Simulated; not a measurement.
# Li2MnTeO6, a composed functional: a self-consistent calculation at fixed positions

Program: an electronic-structure code (development build), plane waves with its own PAW datasets. The cell is a known structure type with other elements put in, at an estimated volume. It was generated, and needn't be a real material.

## Input

Lengths are in Å, energies in eV and positions fractional. Keys for the starting density, mixing and convergence are left out.

```yaml
crystal:
  lattice:
    - [2.48736148, 4.30823335, 0.0]
    - [-2.48736148, 4.30823335, 0.0]
    - [0.0, -2.87215523, 4.75797933]
  atoms:
    - { symbol: Li, position: [0.30167, 0.30167, 0.90501] }
    - { symbol: Li, position: [0.03233, 0.03233, 0.09699] }
    - { symbol: Mn, position: [0.50701, 0.50701, 0.52103] }
    - { symbol: Te, position: [0.82695, 0.82695, 0.48085] }
    - { symbol: O, position: [0.873, 0.617, 0.725] }
    - { symbol: O, position: [0.235, 0.873, 0.725] }
    - { symbol: O, position: [0.617, 0.235, 0.725] }
    - { symbol: O, position: [0.103, 0.455, 0.275] }
    - { symbol: O, position: [0.717, 0.103, 0.275] }
    - { symbol: O, position: [0.455, 0.717, 0.275] }
kpoints:
  mp_grid: { grid: [5, 5, 4], shift: [0.5, 0.5, 0.0] }
magnetization:
  spin_polarized: false
scf:
  occupations: { method: fermi_dirac }
  lower_state_search: "off"
hamiltonian:
  pseudopotentials: { kind: paw }
  xc: { exchange: rpbe, correlation: lda }
basis:
  ecutwfc: 420
```

## Result

- Free energy: -14855.6842 eV per cell, -1485.5684 eV per atom (its zero depends on the PAW datasets)
- Energy extrapolated to zero smearing: -14855.5263 eV per cell
- Valence electrons: 73
- k-points at the start of the run: 51
- Spin: not polarised

Electrons near each atom are the smooth valence density's integral over a sphere (radii in Å: Li 1.40, Mn 1.40, Te 1.40, O 0.95). The spheres may overlap, only waves up to 11 Å⁻¹ are summed, and the values aren't ionic charges.

| Atom | Electrons |
|---|---|
| Li 1 | 3.08 |
| Li 2 | 3.16 |
| Mn 3 | 16.01 |
| Te 4 | 15.51 |
| O 5 | 5.80 |
| O 6 | 5.80 |
| O 7 | 5.80 |
| O 8 | 5.81 |
| O 9 | 5.82 |
| O 10 | 5.81 |

Long-wave Fourier components of the smooth valence density, as its integral over the cell times exp(-iG·r), in electrons:

| h k l | d, Å | Re | Im |
|---|---|---|---|
| 0 0 1 | 4.758 | -25.8 | 0.16 |
| 0 1 0 | 4.125 | -6.86 | 10.6 |
| 1 0 0 | 4.125 | -6.86 | 10.6 |
| 1 1 -1 | 4.125 | -6.86 | -10.6 |
| 1 1 0 | 3.688 | 7.26 | 10.6 |
| 0 1 -1 | 3.688 | 7.25 | -10.6 |
| 1 0 -1 | 3.688 | 7.25 | -10.6 |
| 0 1 1 | 2.748 | 7.19 | -11.2 |
| 1 0 1 | 2.748 | 7.19 | -11.2 |
| 1 1 -2 | 2.748 | 7.19 | 11.2 |
| 1 -1 0 | 2.487 | 8.96 | 0.11 |
| 1 2 -1 | 2.487 | 8.96 | 0.11 |
| 2 1 -1 | 2.487 | 8.96 | -0.11 |
| 1 1 1 | 2.380 | -3.64 | -3.76 |

This state isn't known to be the ground state.
